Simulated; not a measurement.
# Si2SrPd2, PBE: a self-consistent calculation at fixed positions

Program: an electronic-structure code (development build), plane waves with its own PAW datasets. The cell is strained, with displaced atoms. It was generated, and needn't be a real material.

## Input

Lengths are in Å, energies in eV and positions fractional. Keys for the starting density, mixing and convergence are left out.

```yaml
crystal:
  lattice:
    - [-0.02198, 4.222479, -0.008475]
    - [4.334745, -0.02198, -0.015603]
    - [2.174259, 2.109959, -4.847194]
  atoms:
    - { symbol: Si, position: [0.416427, 0.354173, 0.248385] }
    - { symbol: Si, position: [0.605378, 0.583442, 0.790735] }
    - { symbol: Sr, position: [0.018309, 0.982099, 0.044226] }
    - { symbol: Pd, position: [0.775748, 0.24493, 0.507306] }
    - { symbol: Pd, position: [0.230059, 0.802158, 0.486995] }
kpoints:
  mp_grid: { grid: [5, 5, 4], shift: [0.5, 0.0, 0.0] }
magnetization:
  spin_polarized: false
scf:
  occupations: { method: fermi_dirac }
  lower_state_search: "off"
hamiltonian:
  pseudopotentials: { kind: paw }
  xc: pbe
basis:
  ecutwfc: 420
```

## Result

- Free energy: -18764.3114 eV per cell, -3752.8623 eV per atom (its zero depends on the PAW datasets)
- Energy extrapolated to zero smearing: -18764.2678 eV per cell
- Valence electrons: 54
- k-points at the start of the run: 51
- Spin: not polarised

Electrons near each atom are the smooth valence density's integral over a sphere (radii in Å: Si 1.40, Sr 1.40, Pd 1.40). The spheres may overlap, only waves up to 11 Å⁻¹ are summed, and the values aren't ionic charges.

| Atom | Electrons |
|---|---|
| Si 1 | 3.91 |
| Si 2 | 3.56 |
| Sr 3 | 8.20 |
| Pd 4 | 17.49 |
| Pd 5 | 17.56 |

Long-wave Fourier components of the smooth valence density, as its integral over the cell times exp(-iG·r), in electrons:

| h k l | d, Å | Re | Im |
|---|---|---|---|
| 0 0 1 | 4.835 | -22.6 | -2.60 |
| 0 1 1 | 3.966 | -0.08 | -0.81 |
| 0 1 0 | 3.945 | 8.16 | -0.62 |
| 1 0 1 | 3.875 | -2.56 | -1.84 |
| 1 0 0 | 3.864 | 6.80 | -0.56 |
| 1 -1 0 | 3.040 | -15.4 | -4.60 |
| 1 1 1 | 3.009 | -16.5 | 2.21 |
| 0 1 2 | 2.596 | 5.13 | -1.74 |
| 0 1 -1 | 2.578 | -0.79 | 2.47 |
| 1 -1 -1 | 2.576 | 23.6 | 2.37 |
| 1 -1 1 | 2.571 | 21.8 | 0.99 |
| 1 0 2 | 2.567 | 9.03 | -2.44 |
| 1 1 2 | 2.564 | 23.1 | -4.60 |
| 1 0 -1 | 2.557 | 2.54 | 0.68 |

This state isn't known to be the ground state.
